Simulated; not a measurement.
# Mn4Dy2Si4, a composed functional: a self-consistent calculation at fixed positions

Program: an electronic-structure code (development build), plane waves with its own PAW datasets. The cell is strained, with displaced atoms. It was generated, and needn't be a real material.

## Input

Lengths are in Å, energies in eV and positions fractional. Keys for the starting density, mixing and convergence are left out.

```yaml
crystal:
  lattice:
    - [-2.003568, 2.00329, 5.344709]
    - [4.005187, 0.001841, -0.001422]
    - [0.003683, 8.018747, -0.000715]
  atoms:
    - { symbol: Mn, position: [0.511091, 0.287277, 0.648583] }
    - { symbol: Mn, position: [0.486194, 0.23383, 0.145422] }
    - { symbol: Mn, position: [0.470914, 0.734517, 0.873254] }
    - { symbol: Mn, position: [0.494638, 0.727192, 0.361352] }
    - { symbol: Dy, position: [0.973074, 0.984945, 0.992957] }
    - { symbol: Dy, position: [0.949064, 0.016861, 0.517286] }
    - { symbol: Si, position: [0.738323, 0.390935, 0.315101] }
    - { symbol: Si, position: [0.754485, 0.421857, 0.831372] }
    - { symbol: Si, position: [0.26743, 0.638851, 0.186968] }
    - { symbol: Si, position: [0.235474, 0.577641, 0.676837] }
kpoints:
  mp_grid: { grid: [4, 5, 3], shift: [0.5, 0.0, 0.5] }
magnetization:
  spin_polarized: false
scf:
  occupations: { method: fermi_dirac }
  lower_state_search: standard
hamiltonian:
  pseudopotentials: { kind: paw }
  xc: { exchange: r2scan, correlation: pbe }
basis:
  ecutwfc: 500
```

## Result

- Free energy: -39394.9391 eV per cell, -3939.4939 eV per atom (its zero depends on the PAW datasets)
- Energy extrapolated to zero smearing: -39394.4848 eV per cell
- Valence electrons: 116
- k-points at the start of the run: 30
- Spin: not polarised

Electrons near each atom are the smooth valence density's integral over a sphere (radii in Å: Mn 1.40, Dy 1.40, Si 1.40). The spheres may overlap, only waves up to 11 Å⁻¹ are summed, and the values aren't ionic charges.

| Atom | Electrons |
|---|---|
| Mn 1 | 14.69 |
| Mn 2 | 14.83 |
| Mn 3 | 14.67 |
| Mn 4 | 14.84 |
| Dy 5 | 17.77 |
| Dy 6 | 17.77 |
| Si 7 | 3.68 |
| Si 8 | 3.69 |
| Si 9 | 3.79 |
| Si 10 | 3.61 |

Long-wave Fourier components of the smooth valence density, as the integral over the cell of the density times exp(-iG·r), in electrons:

| h k l | d, Å | Re | Im |
|---|---|---|---|
| 0 0 1 | 7.508 | 1.20 | 1.99 |
| 1 0 0 | 5.344 | -20.5 | 5.08 |
| 1 0 1 | 5.326 | -1.12 | -0.79 |
| 1 0 -1 | 3.773 | 0.65 | -7.46 |
| 0 0 2 | 3.754 | 15.3 | -0.96 |
| 1 0 2 | 3.754 | 34.0 | 4.89 |
| 1 -1 0 | 3.751 | 25.5 | 6.89 |
| 0 1 0 | 3.750 | 18.6 | 0.27 |
| 0 1 1 | 3.535 | 3.48 | 2.42 |
| 1 -1 1 | 3.533 | -1.73 | -2.25 |
| 1 -1 -1 | 3.203 | -1.23 | -6.57 |
| 0 1 -1 | 3.200 | 1.84 | 3.95 |
| 2 0 1 | 2.854 | 1.66 | 1.83 |
| 0 1 2 | 2.835 | -11.4 | 0.39 |

This state isn't known to be the ground state. Spin polarisation was switched off, and a magnetic state may lie much lower.
